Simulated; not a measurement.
# PbSeLa, r2SCAN: a self-consistent calculation at fixed positions

Program: an electronic-structure code (development build), plane waves with its own PAW datasets. The system is an isolated atom, molecule or cluster in a periodic box.

## Input

Lengths are in Å, energies in eV and positions fractional. Keys for the starting density, mixing and convergence are left out.

```yaml
crystal:
  lattice:
    - [13.002451, 0.0, 0.0]
    - [0.0, 13.002451, 0.0]
    - [0.0, 0.0, 13.002451]
  atoms:
    - { symbol: Pb, position: [0.5, 0.5, 0.5] }
    - { symbol: Se, position: [0.5, 0.403898715, 0.332889728] }
    - { symbol: La, position: [0.336696492, 0.551587898, 0.288360851] }
kpoints:
  mp_grid: { grid: [1, 1, 1], shift: [0.0, 0.0, 0.0] }
magnetization:
  spin_polarized: false
scf:
  occupations: { method: fermi_dirac }
  lower_state_search: "off"
hamiltonian:
  pseudopotentials: { kind: paw }
  xc: r2scan
basis:
  ecutwfc: 500
```

## Result

- Free energy: -23661.0877 eV per cell, -7887.0292 eV per atom (its zero depends on the PAW datasets)
- Energy extrapolated to zero smearing: -23660.9540 eV per cell
- Valence electrons: 41
- k-points at the start of the run: 1
- Spin: not polarised

Electrons near each atom are the smooth valence density's integral over a sphere (radii in Å: Pb 1.40, Se 1.40, La 1.40). The spheres may overlap, only waves up to 11 Å⁻¹ are summed, and the values aren't ionic charges.

| Atom | Electrons |
|---|---|
| Pb 1 | 12.01 |
| Se 2 | 15.04 |
| La 3 | 8.16 |

Long-wave Fourier components of the smooth valence density, as its integral over the cell times exp(-iG·r), in electrons:

| h k l | d, Å | Re | Im |
|---|---|---|---|
| 0 0 1 | 13.002 | -23.8 | -23.4 |
| 0 1 0 | 13.002 | -36.0 | -5.90 |
| 1 0 0 | 13.002 | -34.6 | -8.48 |
| 0 1 1 | 9.194 | 16.6 | 23.2 |
| 0 1 -1 | 9.194 | 26.3 | -16.0 |
| 1 0 1 | 9.194 | 14.2 | 20.2 |
| 1 0 -1 | 9.194 | 29.6 | -16.3 |
| 1 1 0 | 9.194 | 32.9 | 14.8 |
| 1 -1 0 | 9.194 | 27.9 | 0.41 |
| 1 1 1 | 7.507 | -7.40 | -22.9 |
| 1 1 -1 | 7.507 | -33.3 | 11.7 |
| 1 -1 1 | 7.507 | -18.3 | -10.8 |
| 1 -1 -1 | 7.507 | -20.0 | 14.9 |
| 0 0 2 | 6.501 | -2.67 | 16.6 |

This state isn't known to be the ground state.
